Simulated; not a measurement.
# IrSn2, a composed functional: a self-consistent calculation at fixed positions

Program: an electronic-structure code (development build), plane waves with its own PAW datasets. The cell matches entry 9009019 of the Crystallography Open Database, at 0.994 times its volume per atom.

## Input

Lengths are in Å, energies in eV and positions fractional. Keys for the starting density, mixing and convergence are left out.

```yaml
crystal:
  lattice:
    - [0.0, 3.16269616, 3.16269616]
    - [3.16269616, 0.0, 3.16269616]
    - [3.16269616, 3.16269616, 0.0]
  atoms:
    - { symbol: Ir, position: [0.0, 0.0, 0.0] }
    - { symbol: Sn, position: [0.25, 0.25, 0.25] }
    - { symbol: Sn, position: [0.75, 0.75, 0.75] }
kpoints:
  mp_grid: { grid: [5, 5, 5], shift: [0.0, 0.0, 0.0] }
magnetization:
  spin_polarized: false
scf:
  occupations: { method: fermi_dirac }
  lower_state_search: "off"
hamiltonian:
  pseudopotentials: { kind: paw }
  xc:
    exchange: { pbe: { weight: 1.0, kappa: 1.058, mu: 0.1121 } }
    correlation: lda
basis:
  ecutwfc: 420
```

## Result

- Free energy: -23833.2632 eV per cell, -7944.4211 eV per atom (its zero depends on the PAW datasets)
- Energy extrapolated to zero smearing: -23833.2457 eV per cell
- Valence electrons: 45
- k-points at the start of the run: 10
- Spin: not polarised

Electrons near each atom are the smooth valence density's integral over a sphere (radii in Å: Ir 1.40, Sn 1.40). The spheres may overlap, only waves up to 11 Å⁻¹ are summed, and the values aren't ionic charges.

| Atom | Electrons |
|---|---|
| Ir 1 | 16.21 |
| Sn 2 | 12.40 |
| Sn 3 | 12.40 |

Long-wave Fourier components of the smooth valence density, as its integral over the cell times exp(-iG·r), in electrons:

| h k l | d, Å | Re | Im |
|---|---|---|---|
| 0 0 1 | 3.652 | 11.9 | 0.00 |
| 0 1 0 | 3.652 | 11.9 | 0.00 |
| 1 0 0 | 3.652 | 11.9 | 0.00 |
| 1 1 1 | 3.652 | 11.9 | 0.00 |
| 0 1 1 | 3.163 | -6.51 | 0.00 |
| 1 0 1 | 3.163 | -6.51 | 0.00 |
| 1 1 0 | 3.163 | -6.51 | 0.00 |
| 0 1 -1 | 2.236 | 18.9 | 0.00 |
| 1 0 -1 | 2.236 | 18.9 | 0.00 |
| 1 1 2 | 2.236 | 18.9 | 0.00 |
| 1 2 1 | 2.236 | 18.9 | 0.00 |
| 1 -1 0 | 2.236 | 18.9 | 0.00 |
| 2 1 1 | 2.236 | 18.9 | 0.00 |
| 1 1 -1 | 1.907 | 5.11 | 0.00 |

This state isn't known to be the ground state.
